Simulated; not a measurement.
# Si6La10, PBE: a self-consistent calculation at fixed positions

Program: an electronic-structure code (development build), plane waves with its own PAW datasets. The cell is strained, with displaced atoms. It was generated, and needn't be a real material.

## Input

Lengths are in Å, energies in eV and positions fractional. Keys for the starting density, mixing and convergence are left out.

```yaml
crystal:
  lattice:
    - [-0.011534, 7.792171, 0.009172]
    - [7.761618, -0.011534, 0.006704]
    - [3.869113, 3.882207, -6.886368]
  atoms:
    - { symbol: Si, position: [0.25722, 0.266843, 0.487195] }
    - { symbol: Si, position: [0.74938, 0.743998, 0.495016] }
    - { symbol: Si, position: [0.867915, 0.376868, 0.026205] }
    - { symbol: Si, position: [0.399565, 0.111667, 0.981687] }
    - { symbol: Si, position: [0.124452, 0.617618, 0.989821] }
    - { symbol: Si, position: [0.609128, 0.892038, 0.996617] }
    - { symbol: La, position: [0.999791, 0.010032, 0.002973] }
    - { symbol: La, position: [0.477649, 0.474596, 0.018488] }
    - { symbol: La, position: [0.850858, 0.322393, 0.704446] }
    - { symbol: La, position: [0.316784, 0.46541, 0.706051] }
    - { symbol: La, position: [0.477883, 0.989745, 0.685338] }
    - { symbol: La, position: [0.957602, 0.813089, 0.708594] }
    - { symbol: La, position: [0.690311, 0.516478, 0.282639] }
    - { symbol: La, position: [0.175636, 0.67817, 0.295647] }
    - { symbol: La, position: [0.030915, 0.181146, 0.318547] }
    - { symbol: La, position: [0.526704, 0.026857, 0.292638] }
kpoints:
  mp_grid: { grid: [3, 3, 3], shift: [0.0, 0.0, 0.0] }
magnetization:
  spin_polarized: false
scf:
  occupations: { method: fermi_dirac }
  lower_state_search: "off"
hamiltonian:
  pseudopotentials: { kind: paw }
  xc: pbe
basis:
  ecutwfc: 420
```

## Result

- Free energy: -66324.5651 eV per cell, -4145.2853 eV per atom (its zero depends on the PAW datasets)
- Energy extrapolated to zero smearing: -66324.3086 eV per cell
- Valence electrons: 134
- k-points at the start of the run: 14
- Spin: not polarised

Electrons near each atom are the smooth valence density's integral over a sphere (radii in Å: Si 1.40, La 1.40). The spheres may overlap, only waves up to 11 Å⁻¹ are summed, and the values aren't ionic charges.

| Atom | Electrons |
|---|---|
| Si 1 | 3.33 |
| Si 2 | 3.19 |
| Si 3 | 3.48 |
| Si 4 | 3.47 |
| Si 5 | 3.39 |
| Si 6 | 3.43 |
| La 7 | 8.33 |
| La 8 | 8.35 |
| La 9 | 8.35 |
| La 10 | 8.31 |
| La 11 | 8.32 |
| La 12 | 8.31 |
| La 13 | 8.35 |
| La 14 | 8.34 |
| La 15 | 8.35 |
| La 16 | 8.35 |

Long-wave Fourier components of the smooth valence density, as its integral over the cell times exp(-iG·r), in electrons:

| h k l | d, Å | Re | Im |
|---|---|---|---|
| 0 0 1 | 6.894 | 3.09 | -1.50 |
| 1 0 0 | 6.791 | 1.41 | -0.70 |
| 1 0 1 | 6.777 | -0.81 | 1.88 |
| 0 1 0 | 6.769 | -0.61 | -3.87 |
| 0 1 1 | 6.759 | -0.77 | 1.03 |
| 1 -1 0 | 5.507 | 0.91 | 0.61 |
| 1 1 1 | 5.491 | 2.98 | -0.82 |
| 1 -1 -1 | 4.304 | 7.90 | -1.63 |
| 1 -1 1 | 4.302 | 4.79 | -0.41 |
| 1 1 0 | 4.301 | 3.29 | 2.44 |
| 1 1 2 | 4.289 | 7.86 | 0.28 |
| 1 0 -1 | 3.963 | -1.30 | -1.33 |
| 0 1 -1 | 3.958 | -0.86 | -1.14 |
| 1 0 2 | 3.955 | 0.77 | 1.64 |

This state isn't known to be the ground state.
